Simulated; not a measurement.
# Sb4, PBE: a self-consistent calculation at fixed positions

Program: an electronic-structure code (development build), plane waves with its own PAW datasets. The cell is strained, with displaced atoms. It was generated, and needn't be a real material.

## Input

Lengths are in Å, energies in eV and positions fractional. Keys for the starting density, mixing and convergence are left out.

```yaml
crystal:
  lattice:
    - [6.522814, 3.983821, 0.14308]
    - [-2.006659, 3.693508, 0.181384]
    - [4.214617, 0.664322, 11.269585]
  atoms:
    - { symbol: Sb, position: [0.048488, 0.545687, 0.239241] }
    - { symbol: Sb, position: [0.585072, 0.122663, 0.255227] }
    - { symbol: Sb, position: [0.450426, 0.908106, 0.743031] }
    - { symbol: Sb, position: [0.959789, 0.414341, 0.758946] }
kpoints:
  mp_grid: { grid: [3, 4, 2], shift: [0.5, 0.0, 0.5] }
magnetization:
  spin_polarized: false
scf:
  occupations: { method: fermi_dirac }
  lower_state_search: "off"
hamiltonian:
  pseudopotentials: { kind: paw }
  xc: pbe
basis:
  ecutwfc: 420
```

## Result

- Free energy: -25928.7008 eV per cell, -6482.1752 eV per atom (its zero depends on the PAW datasets)
- Energy extrapolated to zero smearing: -25928.4732 eV per cell
- Valence electrons: 60
- k-points at the start of the run: 12
- Spin: not polarised

Electrons near each atom are the smooth valence density's integral over a sphere (radii in Å: Sb 1.40). The spheres may overlap, only waves up to 11 Å⁻¹ are summed, and the values aren't ionic charges.

| Atom | Electrons |
|---|---|
| Sb 1 | 12.71 |
| Sb 2 | 12.71 |
| Sb 3 | 12.71 |
| Sb 4 | 12.71 |

Long-wave Fourier components of the smooth valence density, as its integral over the cell times exp(-iG·r), in electrons:

| h k l | d, Å | Re | Im |
|---|---|---|---|
| 0 0 1 | 11.253 | 0.67 | 0.01 |
| 1 0 1 | 7.303 | 6.17 | -1.16 |
| 1 0 0 | 7.151 | 1.50 | 2.07 |
| 0 0 2 | 5.626 | -49.5 | -0.55 |
| 1 0 2 | 5.444 | -2.84 | -1.84 |
| 1 0 -1 | 5.259 | -1.03 | 0.82 |
| 0 1 0 | 4.180 | -2.87 | -4.17 |
| 0 1 -1 | 4.056 | 2.96 | -2.48 |
| 1 0 3 | 3.937 | -8.87 | 1.02 |
| 1 0 -2 | 3.819 | 0.28 | -1.69 |
| 2 0 1 | 3.815 | -25.5 | 3.93 |
| 0 1 1 | 3.794 | -6.42 | 2.17 |
| 0 0 3 | 3.751 | -1.44 | -0.04 |
| 1 1 0 | 3.748 | -24.8 | 0.38 |

This state isn't known to be the ground state.
